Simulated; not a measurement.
# Al9Sr5, PBE: a self-consistent calculation at fixed positions

Program: an electronic-structure code (development build), plane waves with its own PAW datasets. The cell is strained, with displaced atoms. It was generated, and needn't be a real material.

## Input

Lengths are in Å, energies in eV and positions fractional. Keys for the starting density, mixing and convergence are left out.

```yaml
crystal:
  lattice:
    - [5.583214, 0.021507, 0.024389]
    - [-2.772982, 5.321006, -0.127234]
    - [-2.736035, 1.497634, 12.083665]
  atoms:
    - { symbol: Al, position: [0.089896, 0.808443, 0.378097] }
    - { symbol: Al, position: [0.880177, 0.106087, 0.640327] }
    - { symbol: Al, position: [0.982485, 0.002929, 0.99357] }
    - { symbol: Al, position: [0.282755, 0.842872, 0.209873] }
    - { symbol: Al, position: [0.177716, 0.31102, 0.182809] }
    - { symbol: Al, position: [0.765122, 0.778291, 0.205478] }
    - { symbol: Al, position: [0.851452, 0.320463, 0.785924] }
    - { symbol: Al, position: [0.231148, 0.232363, 0.806809] }
    - { symbol: Al, position: [0.775323, 0.724012, 0.8284] }
    - { symbol: Sr, position: [0.35854, 0.674404, 0.971005] }
    - { symbol: Sr, position: [0.659715, 0.26703, 0.032414] }
    - { symbol: Sr, position: [0.524041, 0.490927, 0.518455] }
    - { symbol: Sr, position: [0.227181, 0.785269, 0.656421] }
    - { symbol: Sr, position: [0.787155, 0.242587, 0.341578] }
kpoints:
  mp_grid: { grid: [4, 4, 2], shift: [0.0, 0.5, 0.5] }
magnetization:
  spin_polarized: false
scf:
  occupations: { method: fermi_dirac }
  lower_state_search: "off"
hamiltonian:
  pseudopotentials: { kind: paw }
  xc: pbe
basis:
  ecutwfc: 420
```

## Result

- Free energy: -22559.0344 eV per cell, -1611.3596 eV per atom (its zero depends on the PAW datasets)
- Energy extrapolated to zero smearing: -22558.9136 eV per cell
- Valence electrons: 77
- k-points at the start of the run: 16
- Spin: not polarised

Electrons near each atom are the smooth valence density's integral over a sphere (radii in Å: Al 1.40, Sr 1.40). The spheres may overlap, only waves up to 11 Å⁻¹ are summed, and the values aren't ionic charges.

| Atom | Electrons |
|---|---|
| Al 1 | 2.07 |
| Al 2 | 2.09 |
| Al 3 | 2.05 |
| Al 4 | 2.03 |
| Al 5 | 1.92 |
| Al 6 | 2.04 |
| Al 7 | 2.17 |
| Al 8 | 2.17 |
| Al 9 | 1.99 |
| Sr 10 | 8.17 |
| Sr 11 | 8.17 |
| Sr 12 | 7.98 |
| Sr 13 | 8.09 |
| Sr 14 | 8.09 |

Long-wave Fourier components of the smooth valence density, as its integral over the cell times exp(-iG·r), in electrons:

| h k l | d, Å | Re | Im |
|---|---|---|---|
| 0 0 1 | 12.125 | 3.28 | 1.02 |
| 0 0 2 | 6.063 | 8.24 | -1.64 |
| 0 1 0 | 5.305 | -5.79 | -0.87 |
| 0 1 1 | 5.054 | -7.02 | -1.79 |
| 1 0 0 | 4.907 | -6.16 | 1.75 |
| 1 -1 -1 | 4.867 | -4.60 | 2.06 |
| 1 0 -1 | 4.801 | -11.8 | 0.00 |
| 1 -1 0 | 4.792 | -10.5 | 0.89 |
| 0 1 -1 | 4.687 | 11.1 | 0.15 |
| 1 0 1 | 4.332 | 7.14 | -0.85 |
| 1 -1 -2 | 4.284 | 8.26 | 0.44 |
| 0 1 2 | 4.212 | -3.59 | -1.66 |
| 1 -1 1 | 4.135 | -3.96 | 5.95 |
| 1 0 -2 | 4.123 | -6.68 | -1.19 |

This state isn't known to be the ground state.
